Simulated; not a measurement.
# S2Ag2Cu2, PBE: a self-consistent calculation at fixed positions

Program: an electronic-structure code (development build), plane waves with its own PAW datasets. The cell is strained, with displaced atoms. It was generated, and needn't be a real material.

## Input

Lengths are in Å, energies in eV and positions fractional. Keys for the starting density, mixing and convergence are left out.

```yaml
crystal:
  lattice:
    - [1.990064, 3.190938, 0.003194]
    - [2.017153, -3.207452, 0.002463]
    - [-0.011133, -0.000877, -7.785745]
  atoms:
    - { symbol: S, position: [0.793032, 0.261196, 0.747469] }
    - { symbol: S, position: [0.246168, 0.787491, 0.257574] }
    - { symbol: Ag, position: [0.945337, 0.962076, 0.975689] }
    - { symbol: Ag, position: [0.000375, 0.98199, 0.493474] }
    - { symbol: Cu, position: [0.45068, 0.552757, 0.76888] }
    - { symbol: Cu, position: [0.463165, 0.394972, 0.254626] }
kpoints:
  mp_grid: { grid: [5, 5, 3], shift: [0.0, 0.0, 0.0] }
magnetization:
  spin_polarized: false
scf:
  occupations: { method: fermi_dirac, width: 0.0111 }
  lower_state_search: "off"
hamiltonian:
  pseudopotentials: { kind: paw }
  xc: pbe
basis:
  ecutwfc: 420
```

## Result

- Free energy: -30234.7897 eV per cell, -5039.1316 eV per atom (its zero depends on the PAW datasets)
- Energy extrapolated to zero smearing: -30234.7897 eV per cell
- Valence electrons: 88
- k-points at the start of the run: 38
- Spin: not polarised

Electrons near each atom are the smooth valence density's integral over a sphere (radii in Å: S 1.32, Ag 1.40, Cu 1.40). The spheres may overlap, only waves up to 11 Å⁻¹ are summed, and the values aren't ionic charges.

| Atom | Electrons |
|---|---|
| S 1 | 5.76 |
| S 2 | 5.85 |
| Ag 3 | 18.15 |
| Ag 4 | 18.14 |
| Cu 5 | 19.07 |
| Cu 6 | 19.16 |

Long-wave Fourier components of the smooth valence density, as the integral over the cell of the density times exp(-iG·r), in electrons:

| h k l | d, Å | Re | Im |
|---|---|---|---|
| 0 0 1 | 7.786 | 1.09 | 1.85 |
| 0 0 2 | 3.893 | -10.3 | 10.6 |
| 0 1 0 | 3.409 | 0.86 | 0.27 |
| 1 0 0 | 3.383 | -2.03 | -3.74 |
| 1 -1 0 | 3.199 | 46.2 | 2.44 |
| 0 1 -1 | 3.125 | 6.99 | 4.00 |
| 0 1 1 | 3.120 | -10.5 | 0.63 |
| 1 0 -1 | 3.106 | 2.88 | 1.63 |
| 1 0 1 | 3.100 | -7.18 | 6.38 |
| 1 -1 -1 | 2.959 | 17.0 | 4.25 |
| 1 -1 1 | 2.959 | -14.9 | 3.72 |
| 0 0 3 | 2.595 | -4.27 | 4.39 |
| 0 1 -2 | 2.567 | 45.7 | 7.18 |
| 0 1 2 | 2.562 | 42.2 | 8.37 |

This state isn't known to be the ground state.
